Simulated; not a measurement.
# Mo4S8Ga, r2SCAN: a self-consistent calculation at fixed positions

Program: an electronic-structure code (development build), plane waves with its own PAW datasets. The cell is strained, with displaced atoms. It was generated, and needn't be a real material.

## Input

Lengths are in Å, energies in eV and positions fractional. Keys for the starting density, mixing and convergence are left out.

```yaml
crystal:
  lattice:
    - [0.041585, 4.971683, 4.950725]
    - [4.980745, 0.017916, 4.974394]
    - [4.96378, 4.978387, 0.034881]
  atoms:
    - { symbol: Mo, position: [0.412922, 0.400649, 0.389691] }
    - { symbol: Mo, position: [0.814035, 0.405607, 0.396859] }
    - { symbol: Mo, position: [0.384333, 0.399767, 0.805504] }
    - { symbol: Mo, position: [0.390538, 0.82175, 0.40264] }
    - { symbol: S, position: [0.642117, 0.630453, 0.636726] }
    - { symbol: S, position: [0.085479, 0.632372, 0.642284] }
    - { symbol: S, position: [0.651943, 0.611257, 0.09528] }
    - { symbol: S, position: [0.629744, 0.099074, 0.630183] }
    - { symbol: S, position: [0.12778, 0.128873, 0.133322] }
    - { symbol: S, position: [0.595927, 0.118815, 0.13948] }
    - { symbol: S, position: [0.121485, 0.145189, 0.597774] }
    - { symbol: S, position: [0.132672, 0.597842, 0.131224] }
    - { symbol: Ga, position: [0.992589, 0.002113, 0.994901] }
kpoints:
  mp_grid: { grid: [3, 3, 3], shift: [0.5, 0.5, 0.0] }
magnetization:
  spin_polarized: false
scf:
  occupations: { method: fermi_dirac }
  lower_state_search: "off"
hamiltonian:
  pseudopotentials: { kind: paw }
  xc: r2scan
basis:
  ecutwfc: 500
```

## Result

- Free energy: -30918.2383 eV per cell, -2378.3260 eV per atom (its zero depends on the PAW datasets)
- Energy extrapolated to zero smearing: -30918.1298 eV per cell
- Valence electrons: 117
- k-points at the start of the run: 14
- Spin: not polarised

Electrons near each atom are the smooth valence density's integral over a sphere (radii in Å: Mo 1.40, S 1.32, Ga 1.40). The spheres may overlap, only waves up to 11 Å⁻¹ are summed, and the values aren't ionic charges.

| Atom | Electrons |
|---|---|
| Mo 1 | 12.77 |
| Mo 2 | 12.76 |
| Mo 3 | 12.69 |
| Mo 4 | 12.59 |
| S 5 | 5.46 |
| S 6 | 5.45 |
| S 7 | 5.52 |
| S 8 | 5.49 |
| S 9 | 5.40 |
| S 10 | 5.44 |
| S 11 | 5.44 |
| S 12 | 5.42 |
| Ga 13 | 12.32 |

Long-wave Fourier components of the smooth valence density, as the integral over the cell of the density times exp(-iG·r), in electrons:

| h k l | d, Å | Re | Im |
|---|---|---|---|
| 1 1 1 | 5.757 | -12.1 | 10.7 |
| 0 1 0 | 5.729 | -12.4 | -10.1 |
| 0 0 1 | 5.703 | -12.2 | -9.58 |
| 1 0 0 | 5.693 | -10.5 | -8.74 |
| 1 0 1 | 4.966 | 20.6 | 0.91 |
| 0 1 1 | 4.951 | 18.0 | -0.32 |
| 1 1 0 | 4.945 | 17.7 | -0.43 |
| 1 2 1 | 3.520 | 12.4 | 2.48 |
| 1 1 2 | 3.515 | 13.3 | -1.17 |
| 2 1 1 | 3.508 | 13.1 | 4.11 |
| 0 1 -1 | 3.500 | 12.6 | -0.07 |
| 1 -1 0 | 3.498 | 12.0 | -0.98 |
| 1 0 -1 | 3.478 | 12.3 | -1.08 |
| 2 1 2 | 3.002 | 14.2 | 10.5 |

This state isn't known to be the ground state.
